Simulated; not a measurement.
# AgN2Zn2, LDA with spin-orbit coupling: a self-consistent calculation at fixed positions

Program: an electronic-structure code (development build), plane waves with its own PAW datasets. The cell is a known structure type with other elements put in, at an estimated volume. It was generated, and needn't be a real material.

## Input

Lengths are in Å, energies in eV and positions fractional. Keys for the starting density, mixing and convergence are left out.

```yaml
crystal:
  lattice:
    - [1.612303, 2.792586, 0.0]
    - [-1.612303, 2.792586, 0.0]
    - [0.0, 0.0, 5.551653]
  atoms:
    - { symbol: Ag, position: [0.0, 0.0, 0.0] }
    - { symbol: "N", position: [0.33333, 0.33334, 0.2759] }
    - { symbol: "N", position: [0.66667, 0.66666, 0.7241] }
    - { symbol: Zn, position: [0.33333, 0.33334, 0.622] }
    - { symbol: Zn, position: [0.66667, 0.66666, 0.378] }
kpoints:
  mp_grid: { grid: [6, 6, 3], shift: [0.0, 0.0, 0.5] }
magnetization:
  noncollinear: true
  spin_orbit: true
scf:
  occupations: { method: fermi_dirac }
hamiltonian:
  pseudopotentials: { kind: paw_fr }
  xc: lda
basis:
  ecutwfc: 420
```

## Result

- Free energy: -14697.0383 eV per cell, -2939.4077 eV per atom (its zero depends on the PAW datasets)
- Energy extrapolated to zero smearing: -14696.9966 eV per cell
- Valence electrons: 53
- k-points at the start of the run: 17
- Spin: spinor wavefunctions, with every site's spin moment under 0.01 μB

Electrons near each atom are the smooth valence density's integral over a sphere (radii in Å: Ag 1.40, N 1.02, Zn 1.40). The spheres may overlap, only waves up to 11 Å⁻¹ are summed, and the values aren't ionic charges.

| Atom | Electrons |
|---|---|
| Ag 1 | 18.16 |
| N 2 | 4.94 |
| N 3 | 4.94 |
| Zn 4 | 12.75 |
| Zn 5 | 12.75 |

Long-wave Fourier components of the smooth valence density, as its integral over the cell times exp(-iG·r), in electrons:

| h k l | d, Å | Re | Im |
|---|---|---|---|
| 0 0 1 | 5.552 | -0.05 | 0.00 |
| 0 1 0 | 2.793 | 0.64 | 0.00 |
| 1 0 0 | 2.793 | 0.64 | 0.00 |
| 1 1 0 | 2.793 | 0.64 | 0.00 |
| 0 0 2 | 2.776 | 6.48 | 0.00 |
| 0 1 1 | 2.495 | 20.9 | 0.00 |
| 0 1 -1 | 2.495 | 12.6 | 0.00 |
| 1 0 1 | 2.495 | 20.9 | 0.00 |
| 1 0 -1 | 2.495 | 12.6 | 0.00 |
| 1 1 1 | 2.495 | 12.6 | 0.00 |
| 1 1 -1 | 2.495 | 20.9 | 0.00 |
| 0 1 2 | 1.969 | 0.03 | 0.00 |
| 0 1 -2 | 1.969 | 19.6 | 0.00 |
| 1 0 2 | 1.969 | 0.03 | 0.00 |

This state isn't known to be the ground state.
